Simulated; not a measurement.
# O3TiCa, a composed functional: a self-consistent calculation at fixed positions

Program: an electronic-structure code (development build), plane waves with its own PAW datasets. The cell is a known structure type with other elements put in, at an estimated volume. It was generated, and needn't be a real material.

## Input

Lengths are in Å, energies in eV and positions fractional. Keys for the starting density, mixing and convergence are left out.

```yaml
crystal:
  lattice:
    - [3.71296993, 0.0, 0.0]
    - [0.0, 3.71296993, 0.0]
    - [0.0, 0.0, 3.71296993]
  atoms:
    - { symbol: O, position: [0.5, 0.0, 0.0], spin: 0.0 }
    - { symbol: O, position: [0.0, 0.5, 0.0], spin: 0.0 }
    - { symbol: O, position: [0.0, 0.0, 0.5], spin: 0.0 }
    - { symbol: Ti, position: [0.0, 0.0, 0.0], spin: 1.0 }
    - { symbol: Ca, position: [0.5, 0.5, 0.5], spin: 0.0 }
kpoints:
  mp_grid: { grid: [3, 3, 3], shift: [0, 0, 0] }
magnetization:
  spin_polarized: true
scf:
  occupations: { method: fermi_dirac }
hamiltonian:
  pseudopotentials: { kind: paw }
  xc: { preset: r2scan0, exx: 0.212 }
basis:
  ecutwfc: 500
```

## Result

The hybrid ran on the mesh above. Its free energy and density were then corrected to a 5×5×5 mesh, by adding the change that an r2SCAN run showed between the two meshes.

- Free energy: -6038.2958 eV per cell, -1207.6592 eV per atom (its zero depends on the PAW datasets)
- Valence electrons: 40
- k-points at the start of the run: 4
- Spin: collinear, with every site's spin moment under 0.01 μB

Electrons near each atom are the smooth valence density's integral over a sphere (radii in Å: O 0.95, Ti 1.40, Ca 1.40). The spheres may overlap, only waves up to 11 Å⁻¹ are summed, and the values aren't ionic charges.

| Atom | Electrons |
|---|---|
| O 1 | 5.91 |
| O 2 | 5.91 |
| O 3 | 5.91 |
| Ti 4 | 13.07 |
| Ca 5 | 8.41 |

Long-wave Fourier components of the smooth valence density, as its integral over the cell times exp(-iG·r), in electrons:

| h k l | d, Å | Re | Im |
|---|---|---|---|
| 0 0 1 | 3.713 | 6.79 | 0.00 |
| 0 1 0 | 3.713 | 6.79 | 0.00 |
| 1 0 0 | 3.713 | 6.79 | 0.00 |
| 0 1 1 | 2.626 | 7.15 | 0.00 |
| 0 1 -1 | 2.626 | 7.15 | 0.00 |
| 1 0 1 | 2.626 | 7.15 | 0.00 |
| 1 0 -1 | 2.626 | 7.15 | 0.00 |
| 1 1 0 | 2.626 | 7.15 | 0.00 |
| 1 -1 0 | 2.626 | 7.15 | 0.00 |
| 1 1 1 | 2.144 | -8.94 | 0.00 |
| 1 1 -1 | 2.144 | -8.94 | 0.00 |
| 1 -1 1 | 2.144 | -8.94 | 0.00 |
| 1 -1 -1 | 2.144 | -8.94 | 0.00 |
| 0 0 2 | 1.857 | 15.7 | 0.00 |

This state isn't known to be the ground state. A hybrid can settle in a wrong state on a partly filled d or f shell, so these values are doubtful.
